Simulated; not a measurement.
# LuS, PBE0: a self-consistent calculation at fixed positions

Program: an electronic-structure code (development build), plane waves with its own PAW datasets. The cell is a known structure type with other elements put in, at an estimated volume. It was generated, and needn't be a real material.

## Input

Lengths are in Å, energies in eV and positions fractional. Keys for the starting density, mixing and convergence are left out.

```yaml
crystal:
  lattice:
    - [0.0, 2.692063, 2.692063]
    - [2.692063, 0.0, 2.692063]
    - [2.692063, 2.692063, 0.0]
  atoms:
    - { symbol: Lu, position: [0.0, 0.0, 0.0] }
    - { symbol: S, position: [0.5, 0.5, 0.5] }
kpoints:
  mp_grid: { grid: [4, 4, 4], shift: [0, 0, 0] }
magnetization:
  spin_polarized: false
scf:
  occupations: { method: fermi_dirac }
hamiltonian:
  pseudopotentials: { kind: paw }
  xc: pbe0
basis:
  ecutwfc: 420
```

## Result

The hybrid ran on the mesh above. Its free energy and density were then corrected to a 6×6×6 mesh, by adding the change that a PBE run showed between the two meshes.

- Free energy: -15636.5828 eV per cell, -7818.2914 eV per atom (its zero depends on the PAW datasets)
- Valence electrons: 31
- k-points at the start of the run: 8
- Spin: not polarised

Electrons near each atom are the smooth valence density's integral over a sphere (radii in Å: Lu 1.40, S 1.32). The spheres may overlap, only waves up to 11 Å⁻¹ are summed, and the values aren't ionic charges.

| Atom | Electrons |
|---|---|
| Lu 1 | 22.99 |
| S 2 | 5.60 |

Long-wave Fourier components of the smooth valence density, as its integral over the cell times exp(-iG·r), in electrons:

| h k l | d, Å | Re | Im |
|---|---|---|---|
| 0 0 1 | 3.108 | 14.7 | 0.00 |
| 0 1 0 | 3.108 | 14.7 | 0.00 |
| 1 0 0 | 3.108 | 14.7 | 0.00 |
| 1 1 1 | 3.108 | 14.7 | 0.00 |
| 0 1 1 | 2.692 | 18.2 | 0.00 |
| 1 0 1 | 2.692 | 18.2 | 0.00 |
| 1 1 0 | 2.692 | 18.2 | 0.00 |
| 0 1 -1 | 1.904 | 12.5 | 0.00 |
| 1 0 -1 | 1.904 | 12.5 | 0.00 |
| 1 1 2 | 1.904 | 12.5 | 0.00 |
| 1 -1 0 | 1.904 | 12.5 | 0.00 |
| 1 2 1 | 1.904 | 12.5 | 0.00 |
| 2 1 1 | 1.904 | 12.5 | 0.00 |
| 0 1 2 | 1.623 | 9.63 | 0.00 |

This state isn't known to be the ground state.
